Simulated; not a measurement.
# Cs2MoCl6, r2SCAN with spin-orbit coupling: a self-consistent calculation at fixed positions

Program: an electronic-structure code (development build), plane waves with its own PAW datasets. The cell is strained, with displaced atoms. It was generated, and needn't be a real material.

## Input

Lengths are in Å, energies in eV and positions fractional. Keys for the starting density, mixing and convergence are left out.

```yaml
crystal:
  lattice:
    - [-0.103647, 5.202755, 5.234841]
    - [5.177705, -0.100096, 5.23129]
    - [5.122498, 5.143997, -0.044889]
  atoms:
    - { symbol: Cs, position: [0.239934, 0.26252, 0.269886] }
    - { symbol: Cs, position: [0.754644, 0.757183, 0.729471] }
    - { symbol: Mo, position: [0.002684, 0.98435, 0.005548] }
    - { symbol: Cl, position: [0.267873, 0.77179, 0.206584] }
    - { symbol: Cl, position: [0.210014, 0.82095, 0.75998] }
    - { symbol: Cl, position: [0.771918, 0.193995, 0.798192] }
    - { symbol: Cl, position: [0.770465, 0.199973, 0.229294] }
    - { symbol: Cl, position: [0.229869, 0.214441, 0.76434] }
    - { symbol: Cl, position: [0.817159, 0.7974, 0.205471] }
kpoints:
  mp_grid: { grid: [3, 3, 3], shift: [0.0, 0.5, 0.5] }
magnetization:
  noncollinear: true
  spin_orbit: true
scf:
  occupations: { method: fermi_dirac }
hamiltonian:
  pseudopotentials: { kind: paw_fr }
  xc: r2scan
basis:
  ecutwfc: 500
```

## Result

- Free energy: -22819.6033 eV per cell, -2535.5115 eV per atom (its zero depends on the PAW datasets)
- Energy extrapolated to zero smearing: -22819.4410 eV per cell
- Valence electrons: 74
- k-points at the start of the run: 14
- Spin: spinor wavefunctions, with every site's spin moment under 0.01 μB

Electrons near each atom are the smooth valence density's integral over a sphere (radii in Å: Cs 1.40, Mo 1.40, Cl 1.28). The spheres may overlap, only waves up to 11 Å⁻¹ are summed, and the values aren't ionic charges.

| Atom | Electrons |
|---|---|
| Cs 1 | 6.68 |
| Cs 2 | 6.68 |
| Mo 3 | 13.44 |
| Cl 4 | 6.25 |
| Cl 5 | 6.42 |
| Cl 6 | 6.33 |
| Cl 7 | 6.33 |
| Cl 8 | 6.29 |
| Cl 9 | 6.66 |

Long-wave Fourier components of the smooth valence density, as the integral over the cell of the density times exp(-iG·r), in electrons:

| h k l | d, Å | Re | Im |
|---|---|---|---|
| 1 0 0 | 6.099 | 17.9 | -0.69 |
| 0 1 0 | 6.094 | 21.8 | 0.90 |
| 0 0 1 | 6.007 | 16.7 | -0.13 |
| 1 1 1 | 5.939 | 20.9 | -0.02 |
| 1 1 0 | 5.255 | 11.8 | 2.98 |
| 1 0 1 | 5.221 | 10.8 | 1.19 |
| 0 1 1 | 5.200 | 11.7 | 3.42 |
| 1 -1 0 | 3.742 | 10.5 | -0.29 |
| 0 1 -1 | 3.719 | 10.3 | -0.05 |
| 1 0 -1 | 3.714 | 9.66 | 1.04 |
| 2 1 1 | 3.689 | 10.5 | 4.00 |
| 1 2 1 | 3.679 | 11.8 | 2.29 |
| 1 1 2 | 3.630 | 9.20 | -0.26 |
| 1 -1 1 | 3.180 | 8.38 | 0.30 |

A later search on this cell and these settings reached a state 70 meV per atom lower, so the state above isn't the ground state.
